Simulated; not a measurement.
# F6KSeRbBi, r2SCAN: a self-consistent calculation at fixed positions

Program: an electronic-structure code (development build), plane waves with its own PAW datasets. The cell is a crystal's, with a point defect. It was generated, and needn't be a real material.

## Input

Lengths are in Å, energies in eV and positions fractional. Keys for the starting density, mixing and convergence are left out.

```yaml
crystal:
  lattice:
    - [-0.120113, 4.618987, 4.455735]
    - [4.476497, -0.093148, 4.42877]
    - [4.326928, 4.442453, 0.056421]
  atoms:
    - { symbol: F, position: [0.796574, 0.223288, 0.24384] }
    - { symbol: F, position: [0.233125, 0.735765, 0.267681] }
    - { symbol: F, position: [0.205001, 0.764838, 0.795553] }
    - { symbol: F, position: [0.794595, 0.232573, 0.768269] }
    - { symbol: F, position: [0.217066, 0.234593, 0.78376] }
    - { symbol: F, position: [0.742844, 0.789171, 0.244743] }
    - { symbol: K, position: [0.476229, 0.49372, 0.519148] }
    - { symbol: Se, position: [0.259291, 0.234741, 0.225424] }
    - { symbol: Rb, position: [0.753678, 0.739974, 0.732138] }
    - { symbol: Bi, position: [0.992614, 0.969967, 0.011163] }
kpoints:
  mp_grid: { grid: [4, 4, 4], shift: [0.5, 0.5, 0.0] }
magnetization:
  spin_polarized: false
scf:
  occupations: { method: gaussian, width: 0.0112 }
  lower_state_search: "off"
hamiltonian:
  pseudopotentials: { kind: paw }
  xc: r2scan
basis:
  ecutwfc: 500
```

## Result

- Free energy: -27569.1652 eV per cell, -2756.9165 eV per atom (its zero depends on the PAW datasets)
- Energy extrapolated to zero smearing: -27569.1648 eV per cell
- Valence electrons: 91
- k-points at the start of the run: 32
- Spin: not polarised

Electrons near each atom are the smooth valence density's integral over a sphere (radii in Å: F 0.96, K 1.40, Se 1.40, Rb 1.40, Bi 1.40). The spheres may overlap, only waves up to 11 Å⁻¹ are summed, and the values aren't ionic charges.

| Atom | Electrons |
|---|---|
| F 1 | 6.69 |
| F 2 | 6.70 |
| F 3 | 6.82 |
| F 4 | 6.74 |
| F 5 | 6.71 |
| F 6 | 6.80 |
| K 7 | 8.00 |
| Se 8 | 14.54 |
| Rb 9 | 7.44 |
| Bi 10 | 13.27 |

Long-wave Fourier components of the smooth valence density, as its integral over the cell times exp(-iG·r), in electrons:

| h k l | d, Å | Re | Im |
|---|---|---|---|
| 1 0 0 | 5.296 | 11.0 | -7.92 |
| 0 1 0 | 5.255 | 9.03 | -5.54 |
| 1 1 1 | 5.116 | 6.60 | 8.01 |
| 0 0 1 | 5.030 | 9.24 | -7.54 |
| 1 0 1 | 4.571 | 11.1 | -0.56 |
| 0 1 1 | 4.456 | 11.6 | -4.84 |
| 1 1 0 | 4.413 | 10.4 | 2.86 |
| 1 -1 0 | 3.290 | 19.3 | 2.07 |
| 2 1 1 | 3.205 | 18.4 | 4.88 |
| 1 2 1 | 3.147 | 17.2 | 9.25 |
| 0 1 -1 | 3.145 | 17.8 | 1.33 |
| 1 0 -1 | 3.124 | 18.5 | -3.84 |
| 1 1 2 | 3.099 | 17.4 | 8.60 |
| 2 0 1 | 2.800 | 3.24 | 6.49 |

This state isn't known to be the ground state.
